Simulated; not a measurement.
# Fe2O7P2, PBE: a self-consistent calculation at fixed positions

Program: an electronic-structure code (development build), plane waves with its own PAW datasets. The cell is strained, with displaced atoms. It was generated, and needn't be a real material.

## Input

Lengths are in Å, energies in eV and positions fractional. Keys for the starting density, mixing and convergence are left out.

```yaml
crystal:
  lattice:
    - [5.699436, 0.015902, -0.011655]
    - [-1.281151, 5.258289, 0.034202]
    - [-0.683387, -0.863023, 4.470764]
  atoms:
    - { symbol: Fe, position: [0.689065, 0.386883, 0.452003] }
    - { symbol: O, position: [0.098451, 0.435041, 0.690164] }
    - { symbol: O, position: [0.925124, 0.710684, 0.255969] }
    - { symbol: O, position: [0.365866, 0.456659, 0.192474] }
    - { symbol: O, position: [0.637845, 0.698842, 0.767981] }
    - { symbol: O, position: [0.614797, 0.992617, 0.2528] }
    - { symbol: O, position: [0.042334, 0.033557, 0.949536] }
    - { symbol: P, position: [0.786438, 0.849322, 0.052738] }
    - { symbol: Fe, position: [0.285964, 0.763256, 0.481816] }
    - { symbol: O, position: [0.334138, 0.121238, 0.698098] }
    - { symbol: P, position: [0.195377, 0.277855, 0.867326] }
kpoints:
  mp_grid: { grid: [4, 4, 4], shift: [0.5, 0.0, 0.0] }
magnetization:
  spin_polarized: false
scf:
  occupations: { method: fermi_dirac, width: 0.0715 }
  lower_state_search: "off"
hamiltonian:
  pseudopotentials: { kind: paw }
  xc: pbe
basis:
  ecutwfc: 420
```

## Result

- Free energy: -14439.3893 eV per cell, -1312.6718 eV per atom (its zero depends on the PAW datasets)
- Energy extrapolated to zero smearing: -14439.2803 eV per cell
- Valence electrons: 84
- k-points at the start of the run: 32
- Spin: not polarised

Electrons near each atom are the smooth valence density's integral over a sphere (radii in Å: Fe 1.40, O 0.95, P 1.39). The spheres may overlap, only waves up to 11 Å⁻¹ are summed, and the values aren't ionic charges.

| Atom | Electrons |
|---|---|
| Fe 1 | 15.05 |
| O 2 | 6.00 |
| O 3 | 5.87 |
| O 4 | 5.72 |
| O 5 | 5.93 |
| O 6 | 5.68 |
| O 7 | 5.98 |
| P 8 | 8.73 |
| Fe 9 | 15.23 |
| O 10 | 5.92 |
| P 11 | 10.05 |

Long-wave Fourier components of the smooth valence density, as the integral over the cell of the density times exp(-iG·r), in electrons:

| h k l | d, Å | Re | Im |
|---|---|---|---|
| 1 0 0 | 5.439 | -6.05 | -3.82 |
| 0 1 0 | 5.173 | -6.65 | 6.40 |
| 0 0 1 | 4.474 | -17.9 | -3.02 |
| 1 -1 0 | 4.359 | -2.05 | -5.90 |
| 1 0 -1 | 3.833 | 0.51 | -2.42 |
| 0 1 -1 | 3.740 | 6.44 | -5.46 |
| 1 1 0 | 3.339 | 6.63 | -3.78 |
| 1 0 1 | 3.171 | 18.2 | 5.40 |
| 1 -1 1 | 3.124 | 20.4 | 17.0 |
| 1 -1 -1 | 3.120 | 27.4 | 4.72 |
| 0 1 1 | 3.114 | 15.9 | -1.46 |
| 1 1 -1 | 3.041 | -28.5 | 18.1 |
| 2 0 0 | 2.720 | -14.7 | -6.24 |
| 2 -1 0 | 2.717 | 14.2 | 5.54 |

This state isn't known to be the ground state. Spin polarisation was switched off, and a magnetic state may lie much lower.
